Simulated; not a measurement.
# CaAl2Ge2, PBE: a self-consistent calculation at fixed positions

Program: an electronic-structure code (development build), plane waves with its own PAW datasets. The cell is strained, with displaced atoms. It was generated, and needn't be a real material.

## Input

Lengths are in Å, energies in eV and positions fractional. Keys for the starting density, mixing and convergence are left out.

```yaml
crystal:
  lattice:
    - [4.161981, -0.070929, 0.020115]
    - [-2.142417, 3.633449, 0.04211]
    - [0.03457, 0.103524, 7.292294]
  atoms:
    - { symbol: Ca, position: [0.961593, 0.981158, 0.995803] }
    - { symbol: Al, position: [0.307136, 0.638234, 0.614993] }
    - { symbol: Al, position: [0.648932, 0.320785, 0.373212] }
    - { symbol: Ge, position: [0.31707, 0.663685, 0.269665] }
    - { symbol: Ge, position: [0.655411, 0.322268, 0.739391] }
kpoints:
  mp_grid: { grid: [5, 5, 3], shift: [0.0, 0.0, 0.5] }
magnetization:
  spin_polarized: false
scf:
  occupations: { method: fermi_dirac, width: 0.0221 }
  lower_state_search: "off"
hamiltonian:
  pseudopotentials: { kind: paw }
  xc: pbe
basis:
  ecutwfc: 420
```

## Result

- Free energy: -11483.5982 eV per cell, -2296.7196 eV per atom (its zero depends on the PAW datasets)
- Energy extrapolated to zero smearing: -11483.5969 eV per cell
- Valence electrons: 44
- k-points at the start of the run: 38
- Spin: not polarised

Electrons near each atom are the smooth valence density's integral over a sphere (radii in Å: Ca 1.40, Al 1.40, Ge 1.40). The spheres may overlap, only waves up to 11 Å⁻¹ are summed, and the values aren't ionic charges.

| Atom | Electrons |
|---|---|
| Ca 1 | 8.45 |
| Al 2 | 2.17 |
| Al 3 | 2.16 |
| Ge 4 | 13.23 |
| Ge 5 | 13.16 |

Long-wave Fourier components of the smooth valence density, as its integral over the cell times exp(-iG·r), in electrons:

| h k l | d, Å | Re | Im |
|---|---|---|---|
| 0 0 1 | 7.290 | 2.99 | 0.19 |
| 1 -1 0 | 3.656 | -6.06 | 0.30 |
| 0 0 2 | 3.645 | -14.6 | 1.56 |
| 0 1 0 | 3.595 | -4.85 | 0.19 |
| 1 0 0 | 3.548 | -5.00 | 0.51 |
| 1 -1 -1 | 3.275 | -8.87 | -0.61 |
| 0 1 1 | 3.262 | 24.5 | 1.11 |
| 1 -1 1 | 3.260 | 23.8 | 1.13 |
| 1 0 1 | 3.220 | -9.78 | 0.83 |
| 0 1 -1 | 3.188 | -9.62 | -0.58 |
| 1 0 -1 | 3.162 | 23.6 | 3.31 |
| 0 1 2 | 2.598 | 10.5 | 0.83 |
| 1 -1 -2 | 2.588 | 16.6 | 1.57 |
| 1 -1 2 | 2.574 | 11.5 | 0.75 |

This state isn't known to be the ground state.
